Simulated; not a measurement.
# Tl2Fe4Se6, r2SCAN: a self-consistent calculation at fixed positions

Program: an electronic-structure code (development build), plane waves with its own PAW datasets. The cell is a known structure type with other elements put in, at an estimated volume. It was generated, and needn't be a real material.

## Input

Lengths are in Å, energies in eV and positions fractional. Keys for the starting density, mixing and convergence are left out.

```yaml
crystal:
  lattice:
    - [4.74862, 5.622224, 0.0]
    - [4.74862, -5.622224, 0.0]
    - [0.0, 0.0, -5.65882]
  atoms:
    - { symbol: Tl, position: [0.6609, 0.3391, 0.75] }
    - { symbol: Tl, position: [0.3391, 0.6609, 0.25] }
    - { symbol: Fe, position: [0.8518, 0.8518, 0.0] }
    - { symbol: Fe, position: [0.1482, 0.1482, 0.5] }
    - { symbol: Fe, position: [0.1482, 0.1482, 0.0] }
    - { symbol: Fe, position: [0.8518, 0.8518, 0.5] }
    - { symbol: Se, position: [0.1212, 0.8788, 0.75] }
    - { symbol: Se, position: [0.8788, 0.1212, 0.25] }
    - { symbol: Se, position: [0.6018, 0.8364, 0.75] }
    - { symbol: Se, position: [0.3982, 0.1636, 0.25] }
    - { symbol: Se, position: [0.8364, 0.6018, 0.25] }
    - { symbol: Se, position: [0.1636, 0.3982, 0.75] }
kpoints:
  mp_grid: { grid: [3, 3, 3], shift: [0.5, 0.5, 0.5] }
magnetization:
  spin_polarized: false
scf:
  occupations: { method: fermi_dirac }
  lower_state_search: "off"
hamiltonian:
  pseudopotentials: { kind: paw }
  xc: r2scan
basis:
  ecutwfc: 500
```

## Result

- Free energy: -73729.9241 eV per cell, -6144.1603 eV per atom (its zero depends on the PAW datasets)
- Energy extrapolated to zero smearing: -73729.7618 eV per cell
- Valence electrons: 186
- k-points at the start of the run: 8
- Spin: not polarised

Electrons near each atom are the smooth valence density's integral over a sphere (radii in Å: Tl 1.40, Fe 1.40, Se 1.40). The spheres may overlap, only waves up to 11 Å⁻¹ are summed, and the values aren't ionic charges.

| Atom | Electrons |
|---|---|
| Tl 1 | 11.10 |
| Tl 2 | 11.10 |
| Fe 3 | 15.81 |
| Fe 4 | 15.81 |
| Fe 5 | 15.81 |
| Fe 6 | 15.81 |
| Se 7 | 15.13 |
| Se 8 | 15.13 |
| Se 9 | 15.05 |
| Se 10 | 15.05 |
| Se 11 | 15.05 |
| Se 12 | 15.05 |

Long-wave Fourier components of the smooth valence density, as its integral over the cell times exp(-iG·r), in electrons:

| h k l | d, Å | Re | Im |
|---|---|---|---|
| 1 0 0 | 7.256 | 36.6 | 0.00 |
| 0 1 0 | 7.256 | 36.6 | 0.00 |
| 1 -1 0 | 5.622 | 55.0 | 0.00 |
| 1 1 0 | 4.749 | -19.6 | 0.00 |
| 1 0 1 | 4.462 | 9.09 | 0.00 |
| 1 0 -1 | 4.462 | -9.09 | 0.00 |
| 0 1 1 | 4.462 | -9.09 | 0.00 |
| 0 1 -1 | 4.462 | 9.09 | 0.00 |
| 1 -1 1 | 3.988 | -9.41 | 0.00 |
| 1 -1 -1 | 3.988 | 9.41 | 0.00 |
| 2 0 0 | 3.628 | -24.8 | 0.00 |
| 0 2 0 | 3.628 | -24.8 | 0.00 |
| 2 -1 0 | 3.486 | 35.1 | 0.00 |
| 1 -2 0 | 3.486 | 35.1 | 0.00 |

This state isn't known to be the ground state.
